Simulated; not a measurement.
# Mn2BrO3, a composed functional: a self-consistent calculation at fixed positions

Program: an electronic-structure code (development build), plane waves with its own PAW datasets. The cell is a known structure type with other elements put in, at an estimated volume. It was generated, and needn't be a real material.

## Input

Lengths are in Å, energies in eV and positions fractional. Keys for the starting density, mixing and convergence are left out.

```yaml
crystal:
  lattice:
    - [2.86232725, 4.9576949, 0.0]
    - [-2.86232725, 4.9576949, 0.0]
    - [0.0, 0.0, 3.84942928]
  atoms:
    - { symbol: Mn, position: [0.3333, 0.3334, 0.5] }
    - { symbol: Mn, position: [0.6666, 0.6667, 0.5] }
    - { symbol: Br, position: [0.0, 0.0, 0.0] }
    - { symbol: O, position: [0.5, 0.5, 0.0] }
    - { symbol: O, position: [0.5, 0.0, 0.0] }
    - { symbol: O, position: [0.0, 0.5, 0.0] }
kpoints:
  mp_grid: { grid: [4, 4, 5], shift: [0.0, 0.0, 0.5] }
magnetization:
  spin_polarized: false
scf:
  occupations: { method: fermi_dirac }
  lower_state_search: "off"
hamiltonian:
  pseudopotentials: { kind: paw }
  xc: { exchange: { b88: 0.4, rpw86: 0.6 }, correlation: pbe }
basis:
  ecutwfc: 420
```

## Result

- Free energy: -12340.9025 eV per cell, -2056.8171 eV per atom (its zero depends on the PAW datasets)
- Energy extrapolated to zero smearing: -12340.5653 eV per cell
- Valence electrons: 55
- k-points at the start of the run: 21
- Spin: not polarised

Electrons near each atom are the smooth valence density's integral over a sphere (radii in Å: Mn 1.40, Br 1.40, O 0.95). The spheres may overlap, only waves up to 11 Å⁻¹ are summed, and the values aren't ionic charges.

| Atom | Electrons |
|---|---|
| Mn 1 | 13.53 |
| Mn 2 | 13.53 |
| Br 3 | 5.72 |
| O 4 | 5.30 |
| O 5 | 5.30 |
| O 6 | 5.30 |

Long-wave Fourier components of the smooth valence density, as its integral over the cell times exp(-iG·r), in electrons:

| h k l | d, Å | Re | Im |
|---|---|---|---|
| 0 1 0 | 4.958 | -13.1 | 0.00 |
| 1 0 0 | 4.958 | -13.1 | 0.00 |
| 1 1 0 | 4.958 | -13.0 | 0.00 |
| 0 0 1 | 3.849 | -4.10 | 0.00 |
| 0 1 1 | 3.041 | 8.71 | 0.00 |
| 0 1 -1 | 3.041 | 8.71 | 0.00 |
| 1 0 1 | 3.041 | 8.71 | 0.00 |
| 1 0 -1 | 3.041 | 8.71 | 0.00 |
| 1 1 1 | 3.041 | 8.70 | 0.00 |
| 1 1 -1 | 3.041 | 8.70 | 0.00 |
| 1 -1 0 | 2.862 | 18.3 | 0.01 |
| 1 2 0 | 2.862 | 18.3 | -0.01 |
| 2 1 0 | 2.862 | 18.3 | 0.01 |
| 0 2 0 | 2.479 | 4.08 | 0.01 |

This state isn't known to be the ground state.
